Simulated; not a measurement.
# Sb4Ce2Au2, PBE: a self-consistent calculation at fixed positions

Program: an electronic-structure code (development build), plane waves with its own PAW datasets. The cell is a known structure type with other elements put in, then strained and with its atoms displaced. It was generated, and needn't be a real material.

## Input

Lengths are in Å, energies in eV and positions fractional. Keys for the starting density, mixing and convergence are left out.

```yaml
crystal:
  lattice:
    - [4.654404, 0.00125, 0.005241]
    - [0.00125, 4.64264, 0.004146]
    - [0.011253, 0.008903, 9.994491]
  atoms:
    - { symbol: Sb, position: [0.284419, 0.251673, 0.829179] }
    - { symbol: Sb, position: [0.733091, 0.785189, 0.180082] }
    - { symbol: Ce, position: [0.740273, 0.740994, 0.754907] }
    - { symbol: Ce, position: [0.254369, 0.229509, 0.222358] }
    - { symbol: Sb, position: [0.713141, 0.214708, 0.489861] }
    - { symbol: Sb, position: [0.258145, 0.805539, 0.468306] }
    - { symbol: Au, position: [0.722166, 0.269119, 0.0042] }
    - { symbol: Au, position: [0.235496, 0.709624, 0.002106] }
kpoints:
  mp_grid: { grid: [4, 4, 2], shift: [0.0, 0.5, 0.0] }
magnetization:
  spin_polarized: false
scf:
  occupations: { method: fermi_dirac }
  lower_state_search: "off"
hamiltonian:
  pseudopotentials: { kind: paw }
  xc: pbe
basis:
  ecutwfc: 420
```

## Result

- Free energy: -65392.6281 eV per cell, -8174.0785 eV per atom (its zero depends on the PAW datasets)
- Energy extrapolated to zero smearing: -65392.3959 eV per cell
- Valence electrons: 122
- k-points at the start of the run: 16
- Spin: not polarised

Electrons near each atom are the smooth valence density's integral over a sphere (radii in Å: Sb 1.40, Ce 1.40, Au 1.40). The spheres may overlap, only waves up to 11 Å⁻¹ are summed, and the values aren't ionic charges.

| Atom | Electrons |
|---|---|
| Sb 1 | 13.17 |
| Sb 2 | 13.13 |
| Ce 3 | 9.25 |
| Ce 4 | 9.35 |
| Sb 5 | 13.04 |
| Sb 6 | 13.06 |
| Au 7 | 17.90 |
| Au 8 | 17.88 |

Long-wave Fourier components of the smooth valence density, as its integral over the cell times exp(-iG·r), in electrons:

| h k l | d, Å | Re | Im |
|---|---|---|---|
| 0 0 1 | 9.995 | 23.2 | -4.65 |
| 0 0 2 | 4.997 | 24.5 | 3.49 |
| 1 0 0 | 4.654 | -9.04 | -0.34 |
| 0 1 0 | 4.643 | 3.92 | -1.10 |
| 1 0 1 | 4.223 | 4.51 | -2.52 |
| 1 0 -1 | 4.216 | -4.12 | -0.61 |
| 0 1 1 | 4.213 | -3.56 | -5.93 |
| 0 1 -1 | 4.208 | -17.4 | 3.02 |
| 1 0 2 | 3.410 | 14.7 | -2.32 |
| 0 1 2 | 3.404 | 9.30 | -2.64 |
| 1 0 -2 | 3.402 | -17.5 | 0.31 |
| 0 1 -2 | 3.398 | -11.9 | -2.12 |
| 0 0 3 | 3.332 | -14.0 | -7.74 |
| 1 1 0 | 3.288 | 12.8 | 7.51 |

This state isn't known to be the ground state.
